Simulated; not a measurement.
# TaLu, PBE: a self-consistent calculation at fixed positions

Program: an electronic-structure code (development build), plane waves with its own PAW datasets. The system is an isolated atom, molecule or cluster in a periodic box.

## Input

Lengths are in Å, energies in eV and positions fractional. Keys for the starting density, mixing and convergence are left out.

```yaml
crystal:
  lattice:
    - [10.567359, 0.0, 0.0]
    - [0.0, 12.037626, 0.0]
    - [0.0, 0.0, 14.988216]
  atoms:
    - { symbol: Ta, position: [0.519729895, 0.560272334, 0.65701247], spin: 3.0 }
    - { symbol: Lu, position: [0.480270105, 0.439727666, 0.34298753], spin: 1.0 }
kpoints:
  mp_grid: { grid: [1, 1, 1], shift: [0.0, 0.0, 0.0] }
magnetization:
  spin_polarized: true
scf:
  occupations: { method: fermi_dirac }
hamiltonian:
  pseudopotentials: { kind: paw }
  xc: pbe
basis:
  ecutwfc: 420
```

## Result

- Free energy: -24652.9312 eV per cell, -12326.4656 eV per atom (its zero depends on the PAW datasets)
- Energy extrapolated to zero smearing: -24652.7384 eV per cell
- Valence electrons: 38
- k-points at the start of the run: 1
- Spin: collinear
- Total spin moment of the cell: about 4.0 μB

Electrons near each atom are the smooth valence density's integral over a sphere (radii in Å: Ta 1.40, Lu 1.40). The spheres may overlap, only waves up to 11 Å⁻¹ are summed, and the values aren't ionic charges. The spin moments are the program's own, from other spheres that don't overlap.

| Atom | Electrons | Spin moment, μB |
|---|---|---|
| Ta 1 | 10.79 | 3.16 |
| Lu 2 | 22.61 | 0.54 |

Long-wave Fourier components of the smooth valence density, as its integral over the cell times exp(-iG·r), in electrons:

| h k l | d, Å | Re | Im |
|---|---|---|---|
| 0 0 1 | 14.988 | -20.4 | -9.63 |
| 0 1 0 | 12.038 | -33.9 | -4.26 |
| 1 0 0 | 10.567 | -35.8 | -1.42 |
| 0 1 1 | 9.385 | 7.32 | 11.2 |
| 0 1 -1 | 9.385 | 29.2 | -6.57 |
| 1 0 1 | 8.637 | 15.7 | 10.3 |
| 1 0 -1 | 8.637 | 22.9 | -8.72 |
| 1 1 0 | 7.941 | 30.4 | 5.52 |
| 1 -1 0 | 7.941 | 33.6 | -2.89 |
| 0 0 2 | 7.494 | -13.4 | 10.5 |
| 1 1 1 | 7.017 | -2.83 | -11.4 |
| 1 1 -1 | 7.017 | -30.0 | 5.32 |
| 1 -1 1 | 7.017 | -25.2 | -7.64 |
| 1 -1 -1 | 7.017 | -11.0 | 10.8 |

This state isn't known to be the ground state.
